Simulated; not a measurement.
# Ta2O5, PBE: a self-consistent calculation at fixed positions

Program: an electronic-structure code (development build), plane waves with its own PAW datasets. The cell is strained, with displaced atoms. It was generated, and needn't be a real material.

## Input

Lengths are in Å, energies in eV and positions fractional. Keys for the starting density, mixing and convergence are left out.

```yaml
crystal:
  lattice:
    - [2.6556823, 2.35020805, 0.01710436]
    - [2.68674164, -2.38474471, 0.01543705]
    - [1.83460489, -0.01405685, -5.61582676]
  atoms:
    - { symbol: Ta, position: [0.22930248, 0.20748106, 0.72618011] }
    - { symbol: Ta, position: [0.8022791, 0.77976288, 0.27078134] }
    - { symbol: O, position: [0.34972106, 0.02974459, 0.06035598] }
    - { symbol: O, position: [0.97324039, 0.64443637, 0.9505697] }
    - { symbol: O, position: [0.76468263, 0.4081909, 0.68003795] }
    - { symbol: O, position: [0.59023942, 0.24132026, 0.32314536] }
    - { symbol: O, position: [0.20168842, 0.81166766, 0.49282205] }
kpoints:
  mp_grid: { grid: [5, 5, 3], shift: [0.5, 0.0, 0.0] }
magnetization:
  spin_polarized: false
scf:
  occupations: { method: fermi_dirac, width: 0.0934 }
  lower_state_search: "off"
hamiltonian:
  pseudopotentials: { kind: paw }
  xc: pbe
basis:
  ecutwfc: 420
```

## Result

- Free energy: -22703.7116 eV per cell, -3243.3874 eV per atom (its zero depends on the PAW datasets)
- Energy extrapolated to zero smearing: -22703.7100 eV per cell
- Valence electrons: 56
- k-points at the start of the run: 38
- Spin: not polarised

Electrons near each atom are the smooth valence density's integral over a sphere (radii in Å: Ta 1.40, O 0.95). The spheres may overlap, only waves up to 11 Å⁻¹ are summed, and the values aren't ionic charges.

| Atom | Electrons |
|---|---|
| Ta 1 | 11.68 |
| Ta 2 | 11.70 |
| O 3 | 5.72 |
| O 4 | 5.71 |
| O 5 | 5.92 |
| O 6 | 5.89 |
| O 7 | 5.77 |

Long-wave Fourier components of the smooth valence density, as its integral over the cell times exp(-iG·r), in electrons:

| h k l | d, Å | Re | Im |
|---|---|---|---|
| 0 0 1 | 5.627 | -2.64 | -0.61 |
| 0 1 0 | 3.487 | 3.15 | 0.06 |
| 1 0 0 | 3.445 | 3.07 | -0.64 |
| 0 1 1 | 3.289 | 11.2 | -4.30 |
| 1 0 1 | 3.251 | 11.1 | 3.75 |
| 0 0 2 | 2.813 | -5.77 | -0.18 |
| 0 1 -1 | 2.720 | -7.44 | 6.94 |
| 1 0 -1 | 2.701 | -6.08 | -5.78 |
| 1 1 1 | 2.640 | -0.78 | -0.07 |
| 1 1 0 | 2.544 | -7.30 | 0.12 |
| 0 1 2 | 2.455 | -1.87 | 7.92 |
| 1 0 2 | 2.439 | -1.49 | -7.90 |
| 1 -1 0 | 2.367 | -1.35 | -16.3 |
| 1 1 2 | 2.260 | -4.04 | 0.43 |

This state isn't known to be the ground state.
